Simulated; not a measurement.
# In2Ag4Tm2, PBE: a self-consistent calculation at fixed positions

Program: an electronic-structure code (development build), plane waves with its own PAW datasets. The cell is a slab in vacuum. It was generated, and needn't be a real material.

## Input

Lengths are in Å, energies in eV and positions fractional. Keys for the starting density, mixing and convergence are left out.

```yaml
crystal:
  lattice:
    - [4.917783, 0.0, 0.0]
    - [2.554093, -4.122405, 0.0]
    - [0.0, 0.0, 16.281844]
  atoms:
    - { symbol: In, position: [0.103011, 0.103963, 0.088367] }
    - { symbol: In, position: [0.453151, 0.414015, 0.332067] }
    - { symbol: Ag, position: [0.456998, 0.45508, 0.153977] }
    - { symbol: Ag, position: [0.765054, 0.752561, 0.386711] }
    - { symbol: Ag, position: [0.797561, 0.783023, 0.031748] }
    - { symbol: Ag, position: [0.098134, 0.116896, 0.272574] }
    - { symbol: Tm, position: [0.770839, 0.787237, 0.218635] }
    - { symbol: Tm, position: [0.090998, 0.094561, 0.442842] }
kpoints:
  mp_grid: { grid: [4, 5, 1], shift: [0.0, 0.0, 0.0] }
magnetization:
  spin_polarized: false
scf:
  occupations: { method: fermi_dirac }
  lower_state_search: "off"
hamiltonian:
  pseudopotentials: { kind: paw }
  xc: pbe
basis:
  ecutwfc: 420
```

## Result

- Free energy: -67380.4768 eV per cell, -8422.5596 eV per atom (its zero depends on the PAW datasets)
- Energy extrapolated to zero smearing: -67380.0652 eV per cell
- Valence electrons: 148
- k-points at the start of the run: 11
- Spin: not polarised

Electrons near each atom are the smooth valence density's integral over a sphere (radii in Å: In 1.40, Ag 1.40, Tm 1.40). The spheres may overlap, only waves up to 11 Å⁻¹ are summed, and the values aren't ionic charges.

| Atom | Electrons |
|---|---|
| In 1 | 11.42 |
| In 2 | 11.57 |
| Ag 3 | 18.10 |
| Ag 4 | 18.21 |
| Ag 5 | 17.95 |
| Ag 6 | 18.21 |
| Tm 7 | 21.00 |
| Tm 8 | 20.91 |

Long-wave Fourier components of the smooth valence density, as the integral over the cell of the density times exp(-iG·r), in electrons:

| h k l | d, Å | Re | Im |
|---|---|---|---|
| 0 0 1 | 16.282 | -0.01 | -97.8 |
| 0 0 2 | 8.141 | -8.99 | 4.63 |
| 0 0 3 | 5.427 | 2.56 | -23.8 |
| 1 1 0 | 4.266 | -13.2 | -10.2 |
| 1 0 0 | 4.181 | 19.9 | 16.6 |
| 1 1 1 | 4.127 | -9.48 | 24.2 |
| 1 1 -1 | 4.127 | -2.00 | 12.3 |
| 0 1 0 | 4.122 | 18.7 | 12.5 |
| 0 0 4 | 4.071 | 2.63 | 10.9 |
| 1 0 1 | 4.049 | -0.10 | 5.01 |
| 1 0 -1 | 4.049 | -19.3 | 16.7 |
| 0 1 1 | 3.996 | -3.95 | 6.16 |
| 0 1 -1 | 3.996 | -15.7 | 18.7 |
| 1 1 2 | 3.779 | 9.14 | -13.6 |

This state isn't known to be the ground state. Spin polarisation was switched off, and a magnetic state may lie much lower.
